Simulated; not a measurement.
# Al4Hg2S8, r2SCAN: a self-consistent calculation at fixed positions

Program: an electronic-structure code (development build), plane waves with its own PAW datasets. The cell is a slab in vacuum. It was generated, and needn't be a real material.

## Input

Lengths are in Å, energies in eV and positions fractional. Keys for the starting density, mixing and convergence are left out.

```yaml
crystal:
  lattice:
    - [7.351039, 0.0, 0.0]
    - [3.683962, 6.308622, 0.0]
    - [0.0, 0.0, 18.721305]
  atoms:
    - { symbol: Al, position: [0.03145, 0.100812, 0.076574] }
    - { symbol: Al, position: [0.255793, 0.234954, 0.228473] }
    - { symbol: Al, position: [0.096649, 0.56883, 0.073703] }
    - { symbol: Al, position: [0.571035, 0.083756, 0.070467] }
    - { symbol: Hg, position: [0.552182, 0.606487, 0.189716] }
    - { symbol: Hg, position: [0.881316, 0.912908, 0.260057] }
    - { symbol: S, position: [0.400634, 0.379588, 0.142194] }
    - { symbol: S, position: [0.91929, 0.911355, 0.131437] }
    - { symbol: S, position: [0.407979, 0.928682, 0.141432] }
    - { symbol: S, position: [0.522591, 0.105387, 0.312418] }
    - { symbol: S, position: [0.227308, 0.245666, 0.001797] }
    - { symbol: S, position: [0.0752, 0.128177, 0.311132] }
    - { symbol: S, position: [0.91892, 0.410777, 0.146566] }
    - { symbol: S, position: [0.108211, 0.516902, 0.306008] }
kpoints:
  mp_grid: { grid: [3, 3, 1], shift: [0.5, 0.0, 0.0] }
magnetization:
  spin_polarized: false
scf:
  occupations: { method: fermi_dirac, width: 0.03 }
  lower_state_search: "off"
hamiltonian:
  pseudopotentials: { kind: paw }
  xc: r2scan
basis:
  ecutwfc: 500
```

## Result

- Free energy: -37065.7834 eV per cell, -2647.5560 eV per atom (its zero depends on the PAW datasets)
- Energy extrapolated to zero smearing: -37065.7649 eV per cell
- Valence electrons: 100
- k-points at the start of the run: 5
- Spin: not polarised

Electrons near each atom are the smooth valence density's integral over a sphere (radii in Å: Al 1.40, Hg 1.40, S 1.32). The spheres may overlap, only waves up to 11 Å⁻¹ are summed, and the values aren't ionic charges.

| Atom | Electrons |
|---|---|
| Al 1 | 2.03 |
| Al 2 | 2.30 |
| Al 3 | 1.97 |
| Al 4 | 2.00 |
| Hg 5 | 18.67 |
| Hg 6 | 18.61 |
| S 7 | 5.51 |
| S 8 | 5.53 |
| S 9 | 5.55 |
| S 10 | 5.20 |
| S 11 | 5.22 |
| S 12 | 5.06 |
| S 13 | 5.42 |
| S 14 | 5.13 |

Long-wave Fourier components of the smooth valence density, as its integral over the cell times exp(-iG·r), in electrons:

| h k l | d, Å | Re | Im |
|---|---|---|---|
| 0 0 1 | 18.721 | 28.1 | -79.2 |
| 0 0 2 | 9.361 | -41.2 | -27.2 |
| 1 1 0 | 6.355 | -0.61 | 5.98 |
| 1 0 0 | 6.348 | 2.56 | 4.51 |
| 0 1 0 | 6.309 | 6.42 | 4.16 |
| 0 0 3 | 6.240 | -11.3 | 17.7 |
| 1 1 1 | 6.018 | 4.63 | -10.7 |
| 1 1 -1 | 6.018 | -7.67 | -1.04 |
| 1 0 1 | 6.012 | 4.33 | -4.79 |
| 1 0 -1 | 6.012 | -15.3 | -1.48 |
| 0 1 1 | 5.978 | 5.04 | -6.85 |
| 0 1 -1 | 5.978 | -14.6 | 4.27 |
| 1 1 2 | 5.258 | -21.5 | -13.3 |
| 1 1 -2 | 5.258 | 1.25 | 0.08 |

This state isn't known to be the ground state.
